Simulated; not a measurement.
# Al4O8H4, r2SCAN: a self-consistent calculation at fixed positions

Program: an electronic-structure code (development build), plane waves with its own PAW datasets. The cell matches entry 9005759 of the Crystallography Open Database, at 0.982 times its volume per atom.

## Input

Lengths are in Å, energies in eV and positions fractional. Keys for the starting density, mixing and convergence are left out.

```yaml
crystal:
  lattice:
    - [4.37442589, 0.0, 0.0]
    - [0.0, 9.36902682, 0.0]
    - [0.0, 0.0, 2.82821291]
  atoms:
    - { symbol: Al, position: [0.04472, 0.8555, 0.75] }
    - { symbol: Al, position: [0.95528, 0.1445, 0.25] }
    - { symbol: Al, position: [0.54472, 0.6445, 0.25] }
    - { symbol: Al, position: [0.45528, 0.3555, 0.75] }
    - { symbol: O, position: [0.71234, 0.19892, 0.75] }
    - { symbol: O, position: [0.28766, 0.80108, 0.25] }
    - { symbol: O, position: [0.21234, 0.30108, 0.25] }
    - { symbol: O, position: [0.78766, 0.69892, 0.75] }
    - { symbol: O, position: [0.19714, 0.05338, 0.75] }
    - { symbol: O, position: [0.80286, 0.94662, 0.25] }
    - { symbol: O, position: [0.69714, 0.44662, 0.25] }
    - { symbol: O, position: [0.30286, 0.55338, 0.75] }
    - { symbol: H, position: [0.4095, 0.0876, 0.75] }
    - { symbol: H, position: [0.5905, 0.9124, 0.25] }
    - { symbol: H, position: [0.9095, 0.4124, 0.25] }
    - { symbol: H, position: [0.0905, 0.5876, 0.75] }
kpoints:
  mp_grid: { grid: [4, 2, 6], shift: [0.0, 0.0, 0.0] }
magnetization:
  spin_polarized: false
scf:
  occupations: { method: fermi_dirac }
  lower_state_search: "off"
hamiltonian:
  pseudopotentials: { kind: paw }
  xc: r2scan
basis:
  ecutwfc: 500
```

## Result

- Free energy: -6793.2251 eV per cell, -424.5766 eV per atom (its zero depends on the PAW datasets)
- Energy extrapolated to zero smearing: -6793.2251 eV per cell
- Valence electrons: 64
- k-points at the start of the run: 24
- Spin: not polarised

Electrons near each atom are the smooth valence density's integral over a sphere (radii in Å: Al 1.40, O 0.95, H 0.66). The spheres may overlap, only waves up to 11 Å⁻¹ are summed, and the values aren't ionic charges.

| Atom | Electrons |
|---|---|
| Al 1 | 3.95 |
| Al 2 | 3.95 |
| Al 3 | 3.95 |
| Al 4 | 3.95 |
| O 5 | 5.94 |
| O 6 | 5.94 |
| O 7 | 5.94 |
| O 8 | 5.94 |
| O 9 | 6.04 |
| O 10 | 6.04 |
| O 11 | 6.04 |
| O 12 | 6.04 |
| H 13 | 1.03 |
| H 14 | 1.03 |
| H 15 | 1.03 |
| H 16 | 1.03 |

Long-wave Fourier components of the smooth valence density, as its integral over the cell times exp(-iG·r), in electrons:

| h k l | d, Å | Re | Im |
|---|---|---|---|
| 0 2 0 | 4.684 | -0.70 | 0.00 |
| 1 1 0 | 3.964 | 5.38 | 0.00 |
| 1 -1 0 | 3.964 | 5.38 | 0.00 |
| 1 2 0 | 3.197 | -0.40 | 0.00 |
| 1 -2 0 | 3.197 | 0.40 | 0.00 |
| 1 3 0 | 2.542 | 5.41 | 0.00 |
| 1 -3 0 | 2.542 | 5.41 | 0.00 |
| 0 2 1 | 2.421 | 20.0 | 0.00 |
| 0 2 -1 | 2.421 | -20.0 | 0.00 |
| 1 0 1 | 2.375 | 0.41 | 0.00 |
| 1 0 -1 | 2.375 | -0.41 | 0.00 |
| 0 4 0 | 2.342 | 6.47 | 0.00 |
| 1 1 1 | 2.302 | -2.47 | 0.00 |
| 1 1 -1 | 2.302 | 2.47 | 0.00 |

This state isn't known to be the ground state.
